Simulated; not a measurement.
# Pb2Pd2Br4, a composed functional: a self-consistent calculation at fixed positions

Program: an electronic-structure code (development build), plane waves with its own PAW datasets. The cell is a known structure type with other elements put in, at an estimated volume. It was generated, and needn't be a real material.

## Input

Lengths are in Å, energies in eV and positions fractional. Keys for the starting density, mixing and convergence are left out.

```yaml
crystal:
  lattice:
    - [0.0, 0.0, 5.69125489]
    - [5.77674582, -3.33597878, 2.84562795]
    - [5.77674582, 3.33597878, -2.84562795]
  atoms:
    - { symbol: Pb, position: [0.0247, 0.75, 0.25] }
    - { symbol: Pb, position: [0.9753, 0.25, 0.75] }
    - { symbol: Pd, position: [0.5, 0.0, 0.5] }
    - { symbol: Pd, position: [0.5, 0.5, 0.0] }
    - { symbol: Br, position: [0.0, 0.354, 0.354] }
    - { symbol: Br, position: [0.5, 0.146, 0.146] }
    - { symbol: Br, position: [0.0, 0.646, 0.646] }
    - { symbol: Br, position: [0.5, 0.854, 0.854] }
kpoints:
  mp_grid: { grid: [4, 3, 3], shift: [0.0, 0.5, 0.5] }
magnetization:
  spin_polarized: false
scf:
  occupations: { method: cold, width: 0.0355 }
  lower_state_search: "off"
hamiltonian:
  pseudopotentials: { kind: paw }
  xc: { exchange: { slater: 0.51, pbe: 0.49 }, correlation: pbe }
basis:
  ecutwfc: 420
```

## Result

- Free energy: -48035.6862 eV per cell, -6004.4608 eV per atom (its zero depends on the PAW datasets)
- Energy extrapolated to zero smearing: -48035.6862 eV per cell
- Valence electrons: 92
- k-points at the start of the run: 14
- Spin: not polarised

Electrons near each atom are the smooth valence density's integral over a sphere (radii in Å: Pb 1.40, Pd 1.40, Br 1.40). The spheres may overlap, only waves up to 11 Å⁻¹ are summed, and the values aren't ionic charges.

| Atom | Electrons |
|---|---|
| Pb 1 | 11.91 |
| Pb 2 | 11.91 |
| Pd 3 | 17.34 |
| Pd 4 | 17.34 |
| Br 5 | 6.20 |
| Br 6 | 6.21 |
| Br 7 | 6.20 |
| Br 8 | 6.21 |

Long-wave Fourier components of the smooth valence density, as its integral over the cell times exp(-iG·r), in electrons:

| h k l | d, Å | Re | Im |
|---|---|---|---|
| 0 1 1 | 5.777 | -14.7 | 0.00 |
| 1 0 -1 | 5.105 | -9.04 | 0.00 |
| 1 1 0 | 5.105 | -9.04 | 0.00 |
| 1 1 -1 | 4.330 | 9.37 | 0.00 |
| 1 0 0 | 4.330 | -9.38 | 0.00 |
| 1 0 -2 | 3.465 | -42.5 | 0.00 |
| 1 1 1 | 3.465 | 42.5 | 0.00 |
| 1 2 0 | 3.465 | -42.5 | 0.00 |
| 1 -1 -1 | 3.465 | 42.5 | 0.00 |
| 0 1 -1 | 3.336 | -28.2 | 0.00 |
| 1 2 1 | 3.189 | 13.9 | 0.00 |
| 1 -1 -2 | 3.189 | 13.9 | 0.00 |
| 0 0 2 | 2.889 | 5.62 | 0.00 |
| 0 2 0 | 2.889 | 5.62 | 0.00 |

This state isn't known to be the ground state.
